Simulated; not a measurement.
# Sm2Ti2S2O5Mo, r2SCAN: a self-consistent calculation at fixed positions

Program: an electronic-structure code (development build), plane waves with its own PAW datasets. The cell is a crystal's, with a point defect. It was generated, and needn't be a real material.

## Input

Lengths are in Å, energies in eV and positions fractional. Keys for the starting density, mixing and convergence are left out.

```yaml
crystal:
  lattice:
    - [0.00104, 3.962672, -0.003496]
    - [3.9805, 0.00104, -0.005992]
    - [2.00878, 1.992363, -11.948962]
  atoms:
    - { symbol: Sm, position: [0.336106, 0.338454, 0.33825] }
    - { symbol: Sm, position: [0.693618, 0.662074, 0.660745] }
    - { symbol: Ti, position: [0.085571, 0.101591, 0.847335] }
    - { symbol: Ti, position: [0.906634, 0.942856, 0.157531] }
    - { symbol: S, position: [0.150186, 0.203616, 0.604371] }
    - { symbol: S, position: [0.786698, 0.815174, 0.412916] }
    - { symbol: O, position: [0.595443, 0.109081, 0.803407] }
    - { symbol: O, position: [0.093449, 0.588034, 0.801064] }
    - { symbol: O, position: [0.40827, 0.892316, 0.181415] }
    - { symbol: O, position: [0.910399, 0.40615, 0.196596] }
    - { symbol: O, position: [0.024931, 0.004427, 0.00331] }
    - { symbol: Mo, position: [0.496409, 0.522023, 0.955275] }
kpoints:
  mp_grid: { grid: [5, 5, 2], shift: [0.5, 0.5, 0.5] }
magnetization:
  spin_polarized: false
scf:
  occupations: { method: fermi_dirac, width: 0.122 }
  lower_state_search: standard
hamiltonian:
  pseudopotentials: { kind: paw }
  xc: r2scan
total_charge: -2
basis:
  ecutwfc: 500
```

## Result

- Free energy: -31127.5457 eV per cell, -2593.9621 eV per atom (its zero depends on the PAW datasets)
- Energy extrapolated to zero smearing: -31127.1952 eV per cell
- Valence electrons: 114
- k-points at the start of the run: 25
- Spin: not polarised

Electrons near each atom are the smooth valence density's integral over a sphere (radii in Å: Sm 1.40, Ti 1.40, S 1.32, O 0.95, Mo 1.40). The spheres may overlap, only waves up to 11 Å⁻¹ are summed, and the values aren't ionic charges.

| Atom | Electrons |
|---|---|
| Sm 1 | 13.76 |
| Sm 2 | 13.83 |
| Ti 3 | 11.77 |
| Ti 4 | 11.69 |
| S 5 | 5.56 |
| S 6 | 5.50 |
| O 7 | 5.73 |
| O 8 | 5.74 |
| O 9 | 5.73 |
| O 10 | 5.74 |
| O 11 | 5.77 |
| Mo 12 | 12.40 |

Long-wave Fourier components of the smooth valence density, as its integral over the cell times exp(-iG·r), in electrons:

| h k l | d, Å | Re | Im |
|---|---|---|---|
| 0 0 1 | 11.944 | 14.4 | 4.11 |
| 0 0 2 | 5.972 | -17.1 | 4.93 |
| 0 0 3 | 3.981 | 0.22 | 6.27 |
| 0 1 1 | 3.928 | 3.85 | -4.05 |
| 0 1 0 | 3.924 | 1.03 | -1.32 |
| 1 0 1 | 3.910 | 0.92 | -2.76 |
| 1 0 0 | 3.908 | 3.83 | 0.80 |
| 0 1 2 | 3.565 | 15.7 | -3.42 |
| 0 1 -1 | 3.556 | 12.2 | 3.53 |
| 1 0 2 | 3.550 | 14.4 | -7.99 |
| 1 0 -1 | 3.545 | 10.4 | -1.90 |
| 0 1 3 | 3.063 | -17.3 | -5.71 |
| 0 1 -2 | 3.054 | -16.5 | 7.68 |
| 1 0 3 | 3.053 | -14.9 | -4.66 |

This state isn't known to be the ground state.
